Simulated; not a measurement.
# Gd2O2S, a composed functional: a self-consistent calculation at fixed positions

Program: an electronic-structure code (development build), plane waves with its own PAW datasets. The cell is strained, with displaced atoms. It was generated, and needn't be a real material.

## Input

Lengths are in Å, energies in eV and positions fractional. Keys for the starting density, mixing and convergence are left out.

```yaml
crystal:
  lattice:
    - [3.814417, -0.01798, 0.005075]
    - [-1.92278, 3.297699, 0.008462]
    - [0.008779, 0.021973, 6.532003]
  atoms:
    - { symbol: Gd, position: [0.354444, 0.684655, 0.271724], spin: -7.0 }
    - { symbol: Gd, position: [0.714405, 0.351462, 0.729333], spin: 7.0 }
    - { symbol: O, position: [0.318732, 0.63687, 0.645247] }
    - { symbol: O, position: [0.670039, 0.331935, 0.359784] }
    - { symbol: S, position: [0.980101, 0.98405, 0.992711] }
kpoints:
  mp_grid: { grid: [3, 3, 2], shift: [0, 0, 0] }
magnetization:
  spin_polarized: true
scf:
  occupations: { method: fermi_dirac }
hamiltonian:
  pseudopotentials: { kind: paw }
  xc:
    exchange: pbe
    correlation: pbe
    exx: { coeff: 0.178, omega: 0.115 }
basis:
  ecutwfc: 420
```

## Result

The hybrid ran on the mesh above. Its free energy and density were then corrected to a 6×6×3 mesh, by adding the change that a PBE run showed between the two meshes.

- Free energy: -20715.8822 eV per cell, -4143.1764 eV per atom (its zero depends on the PAW datasets)
- Valence electrons: 54
- k-points at the start of the run: 10
- Spin: collinear
- Total spin moment of the cell: about 0.0 μB

Electrons near each atom are the smooth valence density's integral over a sphere (radii in Å: Gd 1.40, O 0.95, S 1.32). The spheres may overlap, only waves up to 11 Å⁻¹ are summed, and the values aren't ionic charges. The spin moments are the program's own, from other spheres that don't overlap.

| Atom | Electrons | Spin moment, μB |
|---|---|---|
| Gd 1 | 15.78 | -6.82 |
| Gd 2 | 15.90 | 6.74 |
| O 3 | 5.78 | -0.01 |
| O 4 | 5.76 | 0.02 |
| S 5 | 5.56 | 0.00 |

Long-wave Fourier components of the smooth valence density, as the integral over the cell of the density times exp(-iG·r), in electrons:

| h k l | d, Å | Re | Im |
|---|---|---|---|
| 0 0 1 | 6.532 | -6.12 | 0.38 |
| 1 -1 0 | 3.313 | -14.3 | 1.68 |
| 0 1 0 | 3.288 | -13.6 | 1.01 |
| 1 0 0 | 3.286 | -10.6 | 2.30 |
| 0 0 2 | 3.266 | -20.6 | 0.48 |
| 1 -1 -1 | 2.956 | -3.48 | 1.04 |
| 1 -1 1 | 2.954 | 17.3 | -1.47 |
| 0 1 1 | 2.945 | 19.0 | -2.02 |
| 1 0 1 | 2.942 | -5.29 | 4.40 |
| 0 1 -1 | 2.929 | -4.45 | 2.97 |
| 1 0 -1 | 2.929 | 17.9 | -4.06 |
| 1 -1 -2 | 2.327 | 8.18 | -1.09 |
| 0 1 2 | 2.325 | 12.3 | 0.27 |
| 1 -1 2 | 2.325 | 13.9 | -1.08 |

This state isn't known to be the ground state. The atoms' spin moments are those before the correction to the finer mesh.
